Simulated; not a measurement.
# InLi2Au, a composed functional: a self-consistent calculation at fixed positions

Program: an electronic-structure code (development build), plane waves with its own PAW datasets. The cell is strained, with displaced atoms. It was generated, and needn't be a real material.

## Input

Lengths are in Å, energies in eV and positions fractional. Keys for the starting density, mixing and convergence are left out.

```yaml
crystal:
  lattice:
    - [0.104062, 3.182348, 3.105049]
    - [3.335282, -0.039374, 3.248485]
    - [3.198262, 3.188764, 0.097647]
  atoms:
    - { symbol: In, position: [0.013287, 0.983513, 0.99712] }
    - { symbol: Li, position: [0.257667, 0.214786, 0.274919] }
    - { symbol: Au, position: [0.750105, 0.734984, 0.747779] }
    - { symbol: Li, position: [0.542967, 0.472659, 0.480179] }
kpoints:
  mp_grid: { grid: [3, 3, 3], shift: [0, 0, 0] }
magnetization:
  spin_polarized: false
scf:
  occupations: { method: fermi_dirac, width: 0.0229 }
hamiltonian:
  pseudopotentials: { kind: paw }
  xc: { preset: r2scan0, exx: 0.114 }
basis:
  ecutwfc: 500
```

## Result

The hybrid ran on the mesh above. Its free energy and density were then corrected to a 5×5×5 mesh, by adding the change that an r2SCAN run showed between the two meshes.

- Free energy: -19186.0335 eV per cell, -4796.5084 eV per atom (its zero depends on the PAW datasets)
- Valence electrons: 38
- k-points at the start of the run: 14
- Spin: not polarised

Electrons near each atom are the smooth valence density's integral over a sphere (radii in Å: In 1.40, Li 1.40, Au 1.40). The spheres may overlap, only waves up to 11 Å⁻¹ are summed, and the values aren't ionic charges.

| Atom | Electrons |
|---|---|
| In 1 | 11.64 |
| Li 2 | 2.80 |
| Au 3 | 17.99 |
| Li 4 | 2.83 |

Long-wave Fourier components of the smooth valence density, as its integral over the cell times exp(-iG·r), in electrons:

| h k l | d, Å | Re | Im |
|---|---|---|---|
| 0 1 0 | 3.797 | 6.05 | 12.4 |
| 1 1 1 | 3.735 | 8.28 | -11.4 |
| 0 0 1 | 3.584 | 6.13 | 11.4 |
| 1 0 0 | 3.573 | 6.57 | 11.2 |
| 0 1 1 | 3.208 | -4.46 | 0.08 |
| 1 0 1 | 3.205 | -4.38 | -0.58 |
| 1 1 0 | 3.121 | -4.21 | -1.51 |
| 1 2 1 | 2.327 | 17.5 | 3.27 |
| 1 -1 0 | 2.278 | 17.0 | -2.94 |
| 1 1 2 | 2.256 | 17.0 | 1.36 |
| 0 1 -1 | 2.252 | 16.9 | 1.79 |
| 2 1 1 | 2.221 | 16.7 | 0.22 |
| 1 0 -1 | 2.157 | 16.1 | -1.07 |
| 0 2 1 | 1.979 | 4.18 | -4.94 |

This state isn't known to be the ground state.
